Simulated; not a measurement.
# TeIBi, a composed functional: a self-consistent calculation at fixed positions

Program: an electronic-structure code (development build), plane waves with its own PAW datasets. The cell is a slab in vacuum. It was generated, and needn't be a real material.

## Input

Lengths are in Å, energies in eV and positions fractional. Keys for the starting density, mixing and convergence are left out.

```yaml
crystal:
  lattice:
    - [4.477831, 0.0, 0.0]
    - [0.076657, 6.84433, 0.0]
    - [0.0, 0.0, 19.22597563]
  atoms:
    - { symbol: Te, position: [0.868891, 0.465287, 0.5578898] }
    - { symbol: I, position: [0.458454, 0.705091, 0.49355955] }
    - { symbol: Bi, position: [0.83456, 0.97797, 0.4421102] }
kpoints:
  mp_grid: { grid: [4, 3, 1], shift: [0.5, 0.0, 0.0] }
magnetization:
  spin_polarized: false
scf:
  occupations: { method: fermi_dirac }
  lower_state_search: "off"
hamiltonian:
  pseudopotentials: { kind: paw }
  xc: { exchange: { b88: 0.23, slater: 0.77 }, correlation: pbesol }
efield:
  axis: 3
  dipole_correction: true
basis:
  ecutwfc: 420
```

## Result

- Free energy: -26297.0245 eV per cell, -8765.6748 eV per atom (its zero depends on the PAW datasets)
- Energy extrapolated to zero smearing: -26296.9693 eV per cell
- Valence electrons: 48
- k-points at the start of the run: 6
- Spin: not polarised

Electrons near each atom are the smooth valence density's integral over a sphere (radii in Å: Te 1.40, I 1.40, Bi 1.40). The spheres may overlap, only waves up to 11 Å⁻¹ are summed, and the values aren't ionic charges.

| Atom | Electrons |
|---|---|
| Te 1 | 13.98 |
| I 2 | 15.05 |
| Bi 3 | 12.74 |

Long-wave Fourier components of the smooth valence density, as its integral over the cell times exp(-iG·r), in electrons:

| h k l | d, Å | Re | Im |
|---|---|---|---|
| 0 0 1 | 19.226 | -45.2 | -0.27 |
| 0 0 2 | 9.613 | 37.5 | 0.50 |
| 0 1 0 | 6.844 | -5.26 | 13.1 |
| 0 1 1 | 6.448 | 7.41 | -22.2 |
| 0 1 -1 | 6.448 | 2.87 | -3.83 |
| 0 0 3 | 6.409 | -27.1 | -0.71 |
| 0 1 2 | 5.575 | -8.91 | 29.0 |
| 0 1 -2 | 5.575 | -0.65 | -3.64 |
| 0 0 4 | 4.806 | 16.1 | 0.91 |
| 0 1 3 | 4.678 | 9.53 | -32.3 |
| 0 1 -3 | 4.678 | -1.09 | 7.99 |
| 1 0 0 | 4.478 | 1.14 | 14.9 |
| 1 0 1 | 4.361 | -0.31 | -12.0 |
| 1 0 -1 | 4.361 | -0.22 | -15.0 |

This state isn't known to be the ground state.
